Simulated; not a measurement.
# PtIn2, HSE06 with spin-orbit coupling: a self-consistent calculation at fixed positions

Program: an electronic-structure code (development build), plane waves with its own PAW datasets. The cell matches entry 9009034 of the Crystallography Open Database, at 0.975 times its volume per atom.

## Input

Lengths are in Å, energies in eV and positions fractional. Keys for the starting density, mixing and convergence are left out.

```yaml
crystal:
  lattice:
    - [0.0, 3.149918, 3.149918]
    - [3.149918, 0.0, 3.149918]
    - [3.149918, 3.149918, 0.0]
  atoms:
    - { symbol: Pt, position: [0.0, 0.0, 0.0] }
    - { symbol: In, position: [0.25, 0.25, 0.25] }
    - { symbol: In, position: [0.75, 0.75, 0.75] }
kpoints:
  mp_grid: { grid: [3, 3, 3], shift: [0, 0, 0] }
magnetization:
  noncollinear: true
  spin_orbit: true
scf:
  occupations: { method: gaussian, width: 0.1547 }
hamiltonian:
  pseudopotentials: { kind: paw_fr }
  xc: hse06
basis:
  ecutwfc: 420
```

## Result

The hybrid ran on the mesh above. Its free energy and density were then corrected to a 5×5×5 mesh, by adding the change that a PBE run showed between the two meshes.

- Free energy: -23738.2759 eV per cell, -7912.7586 eV per atom (its zero depends on the PAW datasets)
- Valence electrons: 44
- k-points at the start of the run: 4
- Spin: spinor wavefunctions, with every site's spin moment under 0.01 μB

Electrons near each atom are the smooth valence density's integral over a sphere (radii in Å: Pt 1.40, In 1.40). The spheres may overlap, only waves up to 11 Å⁻¹ are summed, and the values aren't ionic charges.

| Atom | Electrons |
|---|---|
| Pt 1 | 17.22 |
| In 2 | 11.58 |
| In 3 | 11.58 |

Long-wave Fourier components of the smooth valence density, as its integral over the cell times exp(-iG·r), in electrons:

| h k l | d, Å | Re | Im |
|---|---|---|---|
| 0 0 1 | 3.637 | 12.7 | 0.00 |
| 0 1 0 | 3.637 | 12.7 | 0.00 |
| 1 0 0 | 3.637 | 12.7 | 0.00 |
| 1 1 1 | 3.637 | 12.7 | 0.00 |
| 0 1 1 | 3.150 | -4.33 | 0.00 |
| 1 0 1 | 3.150 | -4.33 | 0.00 |
| 1 1 0 | 3.150 | -4.33 | 0.00 |
| 0 1 -1 | 2.227 | 18.5 | 0.00 |
| 1 0 -1 | 2.227 | 18.5 | 0.00 |
| 1 1 2 | 2.227 | 18.5 | 0.00 |
| 1 2 1 | 2.227 | 18.5 | 0.00 |
| 1 -1 0 | 2.227 | 18.5 | 0.00 |
| 2 1 1 | 2.227 | 18.5 | 0.00 |
| 1 2 2 | 1.899 | 5.71 | 0.00 |

This state isn't known to be the ground state.
